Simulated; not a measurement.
# GePtY2O5, PBE: a self-consistent calculation at fixed positions

Program: an electronic-structure code (development build), plane waves with its own PAW datasets. The cell is a known structure type with other elements put in, then strained and with its atoms displaced. It was generated, and needn't be a real material.

## Input

Lengths are in Å, energies in eV and positions fractional. Keys for the starting density, mixing and convergence are left out.

```yaml
crystal:
  lattice:
    - [0.020685, 5.636961, -0.048351]
    - [3.664078, 0.013498, 0.008009]
    - [1.830332, 2.8727, -5.548137]
  atoms:
    - { symbol: Ge, position: [0.002111, 0.001329, 0.99966] }
    - { symbol: Pt, position: [0.497423, 0.501983, 0.999967] }
    - { symbol: "Y", position: [0.702608, 0.206613, 0.598422] }
    - { symbol: "Y", position: [0.303405, 0.797636, 0.399133] }
    - { symbol: O, position: [0.113064, 0.344759, 0.29673] }
    - { symbol: O, position: [0.595066, 0.364714, 0.289018] }
    - { symbol: O, position: [0.890204, 0.641695, 0.701419] }
    - { symbol: O, position: [0.409054, 0.650134, 0.700067] }
    - { symbol: O, position: [0.499129, 0.001992, 0.000909] }
kpoints:
  mp_grid: { grid: [4, 5, 3], shift: [0.5, 0.0, 0.5] }
magnetization:
  spin_polarized: false
scf:
  occupations: { method: fermi_dirac }
  lower_state_search: "off"
hamiltonian:
  pseudopotentials: { kind: paw }
  xc: pbe
basis:
  ecutwfc: 420
```

## Result

- Free energy: -27353.9226 eV per cell, -3039.3247 eV per atom (its zero depends on the PAW datasets)
- Energy extrapolated to zero smearing: -27353.8152 eV per cell
- Valence electrons: 84
- k-points at the start of the run: 30
- Spin: not polarised

Electrons near each atom are the smooth valence density's integral over a sphere (radii in Å: Ge 1.40, Pt 1.40, Y 1.40, O 0.95). The spheres may overlap, only waves up to 11 Å⁻¹ are summed, and the values aren't ionic charges.

| Atom | Electrons |
|---|---|
| Ge 1 | 12.29 |
| Pt 2 | 17.98 |
| Y 3 | 9.18 |
| Y 4 | 9.22 |
| O 5 | 5.70 |
| O 6 | 5.68 |
| O 7 | 5.69 |
| O 8 | 5.68 |
| O 9 | 6.05 |

Long-wave Fourier components of the smooth valence density, as its integral over the cell times exp(-iG·r), in electrons:

| h k l | d, Å | Re | Im |
|---|---|---|---|
| 0 0 1 | 5.527 | 12.8 | -0.23 |
| 1 0 1 | 5.056 | -14.1 | -0.09 |
| 1 0 0 | 4.987 | -14.0 | -0.30 |
| 0 1 0 | 3.483 | -5.44 | 0.01 |
| 0 1 1 | 3.473 | -4.31 | -0.25 |
| 1 0 2 | 3.109 | 4.25 | -0.07 |
| 1 1 1 | 3.082 | 6.12 | 0.20 |
| 1 -1 0 | 3.062 | 6.59 | 0.25 |
| 1 0 -1 | 3.060 | 3.72 | -0.53 |
| 2 0 1 | 2.818 | 16.4 | -0.12 |
| 0 0 2 | 2.764 | 11.9 | -0.53 |
| 1 1 2 | 2.699 | 21.7 | 0.11 |
| 1 -1 1 | 2.693 | 21.8 | -0.70 |
| 1 1 0 | 2.686 | 21.9 | -1.12 |

This state isn't known to be the ground state.
